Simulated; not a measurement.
# P3Ag3Ca3S, PBE: a self-consistent calculation at fixed positions

Program: an electronic-structure code (development build), plane waves with its own PAW datasets. The cell is a crystal's, with a point defect. It was generated, and needn't be a real material.

## Input

Lengths are in Å, energies in eV and positions fractional. Keys for the starting density, mixing and convergence are left out.

```yaml
crystal:
  lattice:
    - [7.572616, 0.075899, 0.006705]
    - [-3.720577, 6.358812, 0.024334]
    - [0.003972, 0.018941, 4.422187]
  atoms:
    - { symbol: P, position: [0.327807, 0.663884, 0.034181] }
    - { symbol: P, position: [0.691509, 0.35993, 0.021886] }
    - { symbol: Ag, position: [0.249897, 0.987278, 0.992348] }
    - { symbol: Ag, position: [0.793162, 0.751821, 0.991853] }
    - { symbol: Ag, position: [0.995489, 0.261255, 0.004455] }
    - { symbol: Ca, position: [0.580098, 0.991343, 0.538596] }
    - { symbol: Ca, position: [0.421641, 0.409205, 0.503232] }
    - { symbol: Ca, position: [0.019858, 0.583473, 0.506312] }
    - { symbol: P, position: [0.019446, 0.981679, 0.538021] }
    - { symbol: S, position: [0.783718, 0.752404, 0.425745] }
kpoints:
  mp_grid: { grid: [3, 3, 4], shift: [0.0, 0.0, 0.0] }
magnetization:
  spin_polarized: false
scf:
  occupations: { method: fermi_dirac, width: 0.0101 }
  lower_state_search: "off"
hamiltonian:
  pseudopotentials: { kind: paw }
  xc: pbe
basis:
  ecutwfc: 420
```

## Result

- Free energy: -31393.2239 eV per cell, -3139.3224 eV per atom (its zero depends on the PAW datasets)
- Energy extrapolated to zero smearing: -31393.2236 eV per cell
- Valence electrons: 108
- k-points at the start of the run: 19
- Spin: not polarised

Electrons near each atom are the smooth valence density's integral over a sphere (radii in Å: P 1.39, Ag 1.40, Ca 1.40, S 1.32). The spheres may overlap, only waves up to 11 Å⁻¹ are summed, and the values aren't ionic charges.

| Atom | Electrons |
|---|---|
| P 1 | 4.35 |
| P 2 | 4.36 |
| Ag 3 | 18.01 |
| Ag 4 | 18.71 |
| Ag 5 | 17.96 |
| Ca 6 | 8.37 |
| Ca 7 | 8.41 |
| Ca 8 | 8.50 |
| P 9 | 5.16 |
| S 10 | 6.70 |

Long-wave Fourier components of the smooth valence density, as its integral over the cell times exp(-iG·r), in electrons:

| h k l | d, Å | Re | Im |
|---|---|---|---|
| 1 0 0 | 6.574 | 17.1 | 3.46 |
| 1 -1 0 | 6.458 | 11.6 | -5.92 |
| 0 1 0 | 6.396 | 9.43 | 7.32 |
| 0 0 1 | 4.422 | 24.7 | 1.03 |
| 2 -1 0 | 3.786 | -8.87 | 19.9 |
| 1 1 0 | 3.748 | -16.7 | -12.3 |
| 1 -2 0 | 3.683 | -19.4 | -21.3 |
| 1 0 1 | 3.679 | 18.4 | -2.71 |
| 1 0 -1 | 3.659 | 16.9 | -1.17 |
| 1 -1 -1 | 3.654 | 7.48 | -1.53 |
| 0 1 1 | 3.652 | 13.2 | 0.83 |
| 1 -1 1 | 3.644 | 8.62 | -4.05 |
| 0 1 -1 | 3.623 | 12.4 | -5.19 |
| 2 0 0 | 3.287 | -2.60 | 7.05 |

This state isn't known to be the ground state.
